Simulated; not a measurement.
# MgZr7O16, PBE +U: a self-consistent calculation at fixed positions

Program: an electronic-structure code (development build), plane waves with its own PAW datasets. The cell is a crystal's, with a point defect. It was generated, and needn't be a real material.

## Input

Lengths are in Å, energies in eV and positions fractional. Keys for the starting density, mixing and convergence are left out.

```yaml
crystal:
  lattice:
    - [0.0, 5.14728925, 5.14728925]
    - [5.14728925, 0.0, 5.14728925]
    - [5.14728925, 5.14728925, 0.0]
  atoms:
    - { symbol: Mg, position: [0.008611081, 0.991188093, 0.991188093] }
    - { symbol: Zr, position: [0.995578603, 0.995578603, 0.512924458] }
    - { symbol: Zr, position: [0.995578603, 0.512924458, 0.995578603] }
    - { symbol: Zr, position: [0.0, 0.5, 0.5] }
    - { symbol: Zr, position: [0.509255257, 0.990958605, 0.990958605] }
    - { symbol: Zr, position: [0.495918337, 0.995578603, 0.512924458] }
    - { symbol: Zr, position: [0.495918337, 0.512924458, 0.995578603] }
    - { symbol: Zr, position: [0.5, 0.5, 0.5] }
    - { symbol: O, position: [0.127448237, 0.127448237, 0.127448237], spin: 1.0 }
    - { symbol: O, position: [0.127448237, 0.127448237, 0.61765529] }
    - { symbol: O, position: [0.127448237, 0.61765529, 0.127448237] }
    - { symbol: O, position: [0.125, 0.625, 0.625] }
    - { symbol: O, position: [0.61765529, 0.127448237, 0.127448237], spin: 1.0 }
    - { symbol: O, position: [0.625, 0.125, 0.625] }
    - { symbol: O, position: [0.625, 0.625, 0.125] }
    - { symbol: O, position: [0.625, 0.625, 0.625] }
    - { symbol: O, position: [0.375, 0.375, 0.375] }
    - { symbol: O, position: [0.375, 0.375, 0.875] }
    - { symbol: O, position: [0.375, 0.875, 0.375] }
    - { symbol: O, position: [0.38234471, 0.872551763, 0.872551763] }
    - { symbol: O, position: [0.875, 0.375, 0.375] }
    - { symbol: O, position: [0.872551763, 0.38234471, 0.872551763] }
    - { symbol: O, position: [0.872551763, 0.872551763, 0.38234471] }
    - { symbol: O, position: [0.872551763, 0.872551763, 0.872551763] }
kpoints:
  mp_grid: { grid: [3, 3, 3], shift: [0.0, 0.0, 0.0] }
magnetization:
  spin_polarized: true
scf:
  occupations: { method: gaussian, width: 0.0868 }
hamiltonian:
  pseudopotentials: { kind: paw }
  xc: pbe
  hubbard:
    projectors: all-electron-ortho-atomic
    sites: [{ species: O, l: p, u_eff: 6.12 }]
basis:
  ecutwfc: 420
```

## Result

- Free energy: -40284.9160 eV per cell, -1678.5382 eV per atom (its zero depends on the PAW datasets)
- Energy extrapolated to zero smearing: -40284.9160 eV per cell
- Valence electrons: 190
- k-points at the start of the run: 10
- Spin: collinear
- Total spin moment of the cell: about 2.0 μB

Electrons near each atom are the smooth valence density's integral over a sphere (radii in Å: Mg 1.40, Zr 1.40, O 0.95). The spheres may overlap, only waves up to 11 Å⁻¹ are summed, and the values aren't ionic charges. The spin moments are the program's own, from other spheres that don't overlap.

| Atom | Electrons | Spin moment, μB |
|---|---|---|
| Mg 1 | 9.05 | 0.00 |
| Zr 2 | 9.95 | -0.01 |
| Zr 3 | 9.95 | -0.01 |
| Zr 4 | 9.92 | 0.00 |
| Zr 5 | 9.97 | -0.01 |
| Zr 6 | 9.95 | -0.01 |
| Zr 7 | 9.95 | -0.01 |
| Zr 8 | 9.90 | 0.00 |
| O 9 | 5.57 | 0.79 |
| O 10 | 5.84 | 0.00 |
| O 11 | 5.84 | 0.00 |
| O 12 | 5.87 | 0.01 |
| O 13 | 5.57 | 0.79 |
| O 14 | 5.88 | 0.00 |
| O 15 | 5.88 | 0.00 |
| O 16 | 5.87 | 0.01 |
| O 17 | 5.85 | 0.02 |
| O 18 | 5.83 | 0.05 |
| O 19 | 5.83 | 0.05 |
| O 20 | 5.87 | 0.02 |
| O 21 | 5.85 | 0.02 |
| O 22 | 5.80 | 0.08 |
| O 23 | 5.80 | 0.08 |
| O 24 | 5.87 | 0.02 |

Long-wave Fourier components of the smooth valence density, as its integral over the cell times exp(-iG·r), in electrons:

| h k l | d, Å | Re | Im |
|---|---|---|---|
| 0 0 1 | 5.944 | -1.61 | 3.30 |
| 0 1 0 | 5.944 | -1.61 | 3.30 |
| 1 0 0 | 5.944 | -1.26 | 0.12 |
| 1 1 1 | 5.944 | -1.26 | -0.07 |
| 0 1 1 | 5.147 | -1.75 | 4.24 |
| 1 0 1 | 5.147 | -1.68 | 0.02 |
| 1 1 0 | 5.147 | -1.68 | 0.02 |
| 0 1 -1 | 3.640 | 0.24 | 0.00 |
| 1 0 -1 | 3.640 | 0.65 | -0.03 |
| 1 1 2 | 3.640 | 0.64 | 0.07 |
| 1 2 1 | 3.640 | 0.64 | 0.07 |
| 1 -1 0 | 3.640 | 0.65 | -0.03 |
| 2 1 1 | 3.640 | 1.14 | 0.00 |
| 0 1 2 | 3.104 | 1.07 | 1.24 |

This state isn't known to be the ground state.
